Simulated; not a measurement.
# Rh4Ga12, PBE: a self-consistent calculation at fixed positions

Program: an electronic-structure code (development build), plane waves with its own PAW datasets. The cell is a slab in vacuum. It was generated, and needn't be a real material.

## Input

Lengths are in Å, energies in eV and positions fractional. Keys for the starting density, mixing and convergence are left out.

```yaml
crystal:
  lattice:
    - [3.216657, 0.0, 0.0]
    - [1.600807, 9.637535, 0.0]
    - [0.0, 0.0, 20.834899]
  atoms:
    - { symbol: Rh, position: [0.221658, 0.544796, 0.051144] }
    - { symbol: Rh, position: [0.820126, 0.336329, 0.242629] }
    - { symbol: Rh, position: [0.469838, 0.927108, 0.161758] }
    - { symbol: Rh, position: [0.037996, 0.71176, 0.341841] }
    - { symbol: Ga, position: [0.287084, 0.254945, 0.16383] }
    - { symbol: Ga, position: [0.921891, 0.012342, 0.350374] }
    - { symbol: Ga, position: [0.143889, 0.756447, 0.141257] }
    - { symbol: Ga, position: [0.704153, 0.502344, 0.33634] }
    - { symbol: Ga, position: [0.581597, 0.49036, 0.142714] }
    - { symbol: Ga, position: [0.295242, 0.285373, 0.331573] }
    - { symbol: Ga, position: [0.891982, 0.059585, 0.083724] }
    - { symbol: Ga, position: [0.454661, 0.839853, 0.275038] }
    - { symbol: Ga, position: [0.486497, 0.800119, 0.043276] }
    - { symbol: Ga, position: [0.140004, 0.572675, 0.229929] }
    - { symbol: Ga, position: [0.400314, 0.323659, 0.033911] }
    - { symbol: Ga, position: [0.982395, 0.046765, 0.246586] }
kpoints:
  mp_grid: { grid: [6, 2, 1], shift: [0.5, 0.5, 0.0] }
magnetization:
  spin_polarized: false
scf:
  occupations: { method: fermi_dirac }
  lower_state_search: "off"
hamiltonian:
  pseudopotentials: { kind: paw }
  xc: pbe
basis:
  ecutwfc: 420
```

## Result

- Free energy: -71005.5077 eV per cell, -4437.8442 eV per atom (its zero depends on the PAW datasets)
- Energy extrapolated to zero smearing: -71005.3660 eV per cell
- Valence electrons: 224
- k-points at the start of the run: 6
- Spin: not polarised

Electrons near each atom are the smooth valence density's integral over a sphere (radii in Å: Rh 1.40, Ga 1.40). The spheres may overlap, only waves up to 11 Å⁻¹ are summed, and the values aren't ionic charges.

| Atom | Electrons |
|---|---|
| Rh 1 | 16.40 |
| Rh 2 | 16.62 |
| Rh 3 | 16.66 |
| Rh 4 | 16.23 |
| Ga 5 | 12.20 |
| Ga 6 | 11.99 |
| Ga 7 | 12.63 |
| Ga 8 | 12.15 |
| Ga 9 | 12.44 |
| Ga 10 | 12.06 |
| Ga 11 | 11.87 |
| Ga 12 | 12.34 |
| Ga 13 | 11.88 |
| Ga 14 | 12.18 |
| Ga 15 | 12.08 |
| Ga 16 | 12.33 |

Long-wave Fourier components of the smooth valence density, as the integral over the cell of the density times exp(-iG·r), in electrons:

| h k l | d, Å | Re | Im |
|---|---|---|---|
| 0 0 1 | 20.835 | 54.6 | -165 |
| 0 0 2 | 10.417 | -52.5 | -35.1 |
| 0 1 0 | 9.637 | -11.1 | 8.44 |
| 0 1 1 | 8.747 | -1.66 | 5.44 |
| 0 1 -1 | 8.747 | -11.2 | -1.95 |
| 0 1 2 | 7.074 | -5.44 | 2.36 |
| 0 1 -2 | 7.074 | -6.52 | 5.01 |
| 0 0 3 | 6.945 | 26.3 | -10.7 |
| 0 1 3 | 5.634 | -1.60 | 5.75 |
| 0 1 -3 | 5.634 | -23.4 | 1.92 |
| 0 0 4 | 5.209 | -10.5 | -45.9 |
| 0 2 0 | 4.819 | 6.11 | 18.1 |
| 0 2 1 | 4.695 | 16.7 | 3.43 |
| 0 2 -1 | 4.695 | -10.7 | 14.6 |

This state isn't known to be the ground state.
